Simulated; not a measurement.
# O8Ca2Ge2Li4, a composed functional: a self-consistent calculation at fixed positions

Program: an electronic-structure code (development build), plane waves with its own PAW datasets. The cell is a slab in vacuum. It was generated, and needn't be a real material.

## Input

Lengths are in Å, energies in eV and positions fractional. Keys for the starting density, mixing and convergence are left out.

```yaml
crystal:
  lattice:
    - [4.92955, 0.0, 0.0]
    - [-0.584467, 4.869825, 0.0]
    - [0.0, 0.0, 22.71560688]
  atoms:
    - { symbol: O, position: [0.036071, 0.058842, 0.37419207] }
    - { symbol: O, position: [0.538051, 0.548422, 0.53034324] }
    - { symbol: O, position: [0.036305, 0.467303, 0.46480343] }
    - { symbol: O, position: [0.567299, 0.961278, 0.62476361] }
    - { symbol: O, position: [0.549295, 0.580803, 0.39928589] }
    - { symbol: O, position: [0.028023, 0.063198, 0.55957933] }
    - { symbol: O, position: [0.414961, 0.051666, 0.46538087] }
    - { symbol: O, position: [0.935347, 0.559769, 0.62326912] }
    - { symbol: Ca, position: [0.871214, 0.904467, 0.46598773] }
    - { symbol: Ca, position: [0.390405, 0.404623, 0.62580793] }
    - { symbol: Ge, position: [0.389772, 0.409353, 0.46769777] }
    - { symbol: Ge, position: [0.897276, 0.914382, 0.61995483] }
    - { symbol: Li, position: [0.384195, 0.918076, 0.38374284] }
    - { symbol: Li, position: [0.886292, 0.386093, 0.55008504] }
    - { symbol: Li, position: [0.884917, 0.399132, 0.38268182] }
    - { symbol: Li, position: [0.384575, 0.903444, 0.54857464] }
kpoints:
  mp_grid: { grid: [4, 4, 1], shift: [0.5, 0.5, 0.0] }
magnetization:
  spin_polarized: false
scf:
  occupations: { method: fermi_dirac }
  lower_state_search: "off"
hamiltonian:
  pseudopotentials: { kind: paw }
  xc: { exchange: rpbe, correlation: lda }
efield:
  axis: 3
  dipole_correction: true
  amplitude: -0.184
basis:
  ecutwfc: 420
```

## Result

- Free energy: -17817.3402 eV per cell, -1113.5838 eV per atom (its zero depends on the PAW datasets)
- Energy extrapolated to zero smearing: -17817.2023 eV per cell
- Valence electrons: 108
- k-points at the start of the run: 8
- Spin: not polarised

Electrons near each atom are the smooth valence density's integral over a sphere (radii in Å: O 0.95, Ca 1.40, Ge 1.40, Li 1.40). The spheres may overlap, only waves up to 11 Å⁻¹ are summed, and the values aren't ionic charges.

| Atom | Electrons |
|---|---|
| O 1 | 5.49 |
| O 2 | 5.86 |
| O 3 | 5.77 |
| O 4 | 5.83 |
| O 5 | 5.66 |
| O 6 | 5.91 |
| O 7 | 5.79 |
| O 8 | 5.75 |
| Ca 9 | 8.55 |
| Ca 10 | 8.41 |
| Ge 11 | 14.75 |
| Ge 12 | 15.06 |
| Li 13 | 3.33 |
| Li 14 | 3.97 |
| Li 15 | 3.25 |
| Li 16 | 3.51 |

Long-wave Fourier components of the smooth valence density, as its integral over the cell times exp(-iG·r), in electrons:

| h k l | d, Å | Re | Im |
|---|---|---|---|
| 0 0 1 | 22.716 | -90.9 | 10.7 |
| 0 0 2 | 11.358 | 49.4 | -12.7 |
| 0 0 3 | 7.572 | -5.62 | 3.42 |
| 0 0 4 | 5.679 | -19.6 | 12.0 |
| 1 0 0 | 4.894 | 0.84 | 1.47 |
| 0 1 0 | 4.870 | 0.86 | 0.03 |
| 1 0 1 | 4.785 | -4.72 | 3.24 |
| 1 0 -1 | 4.785 | 6.45 | -2.99 |
| 0 1 1 | 4.762 | -2.87 | 4.34 |
| 0 1 -1 | 4.762 | 4.90 | -2.45 |
| 0 0 5 | 4.543 | 19.2 | -24.9 |
| 1 0 2 | 4.495 | 3.59 | -9.91 |
| 1 0 -2 | 4.495 | -13.3 | 1.95 |
| 0 1 2 | 4.476 | 0.21 | -9.56 |

This state isn't known to be the ground state.
